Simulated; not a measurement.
# DyCoO3, r2SCAN with spin-orbit coupling: a self-consistent calculation at fixed positions

Program: an electronic-structure code (development build), plane waves with its own PAW datasets. The cell is a known structure type with other elements put in, at an estimated volume. It was generated, and needn't be a real material.

## Input

Lengths are in Å, energies in eV and positions fractional. Keys for the starting density, mixing and convergence are left out.

```yaml
crystal:
  lattice:
    - [3.744322, 0.0, 0.0]
    - [0.0, 3.744322, 0.0]
    - [0.0, 0.0, 3.744322]
  atoms:
    - { symbol: Dy, position: [0.0, 0.0, 0.0], spin: 5, spin_axis: [0.04833, -0.91977, 0.38948] }
    - { symbol: Co, position: [0.5, 0.5, 0.5], spin: 3, spin_axis: [0.04833, -0.91977, 0.38948] }
    - { symbol: O, position: [0.5, 0.5, 0.0] }
    - { symbol: O, position: [0.0, 0.5, 0.5] }
    - { symbol: O, position: [0.5, 0.0, 0.5] }
kpoints:
  mp_grid: { grid: [5, 5, 5], shift: [0.5, 0.5, 0.5] }
magnetization:
  noncollinear: true
  spin_orbit: true
scf:
  occupations: { method: fermi_dirac }
hamiltonian:
  pseudopotentials: { kind: paw_fr }
  xc: r2scan
basis:
  ecutwfc: 500
```

## Result

- Free energy: -17437.4604 eV per cell, -3487.4921 eV per atom (its zero depends on the PAW datasets)
- Energy extrapolated to zero smearing: -17437.4285 eV per cell
- Valence electrons: 55
- k-points at the start of the run: 63
- Spin: spinor wavefunctions
- Total spin moment of the cell: about (0.3, -6.1, 2.6) μB

Electrons near each atom are the smooth valence density's integral over a sphere (radii in Å: Dy 1.40, Co 1.39, O 0.95). The spheres may overlap, only waves up to 11 Å⁻¹ are summed, and the values aren't ionic charges. The spin moments are the program's own, under a smooth weight round each atom that overlaps its neighbours', so an atom can show some of a neighbour's spin and they needn't add up to the total.

| Atom | Electrons | Spin moment (x, y, z), μB |
|---|---|---|
| Dy 1 | 17.58 | 0.23, -4.30, 1.82 |
| Co 2 | 18.24 | 0.08, -1.54, 0.65 |
| O 3 | 5.77 | 0.01, -0.21, 0.09 |
| O 4 | 5.77 | 0.01, -0.21, 0.09 |
| O 5 | 5.77 | 0.01, -0.21, 0.09 |

Long-wave Fourier components of the smooth valence density, as the integral over the cell of the density times exp(-iG·r), in electrons:

| h k l | d, Å | Re | Im |
|---|---|---|---|
| 0 0 1 | 3.744 | -4.38 | 0.00 |
| 0 1 0 | 3.744 | -4.38 | 0.00 |
| 1 0 0 | 3.744 | -4.38 | 0.00 |
| 0 1 1 | 2.648 | 18.9 | 0.00 |
| 0 1 -1 | 2.648 | 18.8 | 0.00 |
| 1 0 1 | 2.648 | 18.9 | 0.00 |
| 1 0 -1 | 2.648 | 18.8 | 0.00 |
| 1 1 0 | 2.648 | 18.9 | 0.00 |
| 1 -1 0 | 2.648 | 18.8 | 0.00 |
| 1 1 1 | 2.162 | 9.37 | 0.00 |
| 1 1 -1 | 2.162 | 9.35 | 0.00 |
| 1 -1 1 | 2.162 | 9.35 | 0.00 |
| 1 -1 -1 | 2.162 | 9.35 | 0.00 |
| 0 0 2 | 1.872 | 25.1 | 0.00 |

A later search on this cell and these settings reached a state 20 meV per atom lower, so the state above isn't the ground state. An open f shell has many self-consistent states, and a run often ends in a higher one.
